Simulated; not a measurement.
# TaSe2Pb, HSE06 with spin-orbit coupling: a self-consistent calculation at fixed positions

Program: an electronic-structure code (development build), plane waves with its own PAW datasets. The cell is strained, with displaced atoms. It was generated, and needn't be a real material.

## Input

Lengths are in Å, energies in eV and positions fractional. Keys for the starting density, mixing and convergence are left out.

```yaml
crystal:
  lattice:
    - [3.430677, 0.022759, -0.007307]
    - [-1.695629, 2.941431, -0.015733]
    - [-0.019861, -0.060843, 9.142625]
  atoms:
    - { symbol: Ta, position: [0.385487, 0.672104, 0.500209] }
    - { symbol: Se, position: [0.99163, 0.06929, 0.305312] }
    - { symbol: Se, position: [0.015012, 0.057501, 0.676589] }
    - { symbol: Pb, position: [0.069288, 0.944596, 0.988691] }
kpoints:
  mp_grid: { grid: [4, 4, 1], shift: [0, 0, 0] }
magnetization:
  noncollinear: true
  spin_orbit: true
scf:
  occupations: { method: cold, width: 0.2081 }
hamiltonian:
  pseudopotentials: { kind: paw_fr }
  xc: hse06
basis:
  ecutwfc: 420
```

## Result

The hybrid ran on the mesh above. Its free energy and density were then corrected to a 6×6×2 mesh, by adding the change that a PBE run showed between the two meshes.

- Free energy: -32800.0942 eV per cell, -8200.0235 eV per atom (its zero depends on the PAW datasets)
- Valence electrons: 59
- k-points at the start of the run: 10
- Spin: spinor wavefunctions, with every site's spin moment under 0.01 μB

Electrons near each atom are the smooth valence density's integral over a sphere (radii in Å: Ta 1.40, Se 1.40, Pb 1.40). The spheres may overlap, only waves up to 11 Å⁻¹ are summed, and the values aren't ionic charges.

| Atom | Electrons |
|---|---|
| Ta 1 | 11.24 |
| Se 2 | 15.18 |
| Se 3 | 15.33 |
| Pb 4 | 11.98 |

Long-wave Fourier components of the smooth valence density, as the integral over the cell of the density times exp(-iG·r), in electrons:

| h k l | d, Å | Re | Im |
|---|---|---|---|
| 0 0 1 | 9.142 | -11.1 | 0.23 |
| 0 0 2 | 4.571 | 1.29 | -0.64 |
| 0 0 3 | 3.047 | 21.3 | 5.18 |
| 1 0 0 | 2.983 | 23.5 | -7.82 |
| 0 1 0 | 2.952 | 23.7 | -0.25 |
| 1 -1 0 | 2.949 | 23.6 | 8.92 |
| 1 0 -1 | 2.845 | 1.09 | 1.32 |
| 1 0 1 | 2.828 | 4.30 | 1.21 |
| 0 1 -1 | 2.820 | 2.83 | -0.08 |
| 1 -1 1 | 2.809 | 1.12 | -12.9 |
| 1 -1 -1 | 2.804 | -3.79 | -14.3 |
| 0 1 1 | 2.799 | 0.76 | 0.57 |
| 1 0 -2 | 2.510 | -10.8 | -4.98 |
| 0 1 -2 | 2.495 | -8.44 | 12.3 |

This state isn't known to be the ground state.
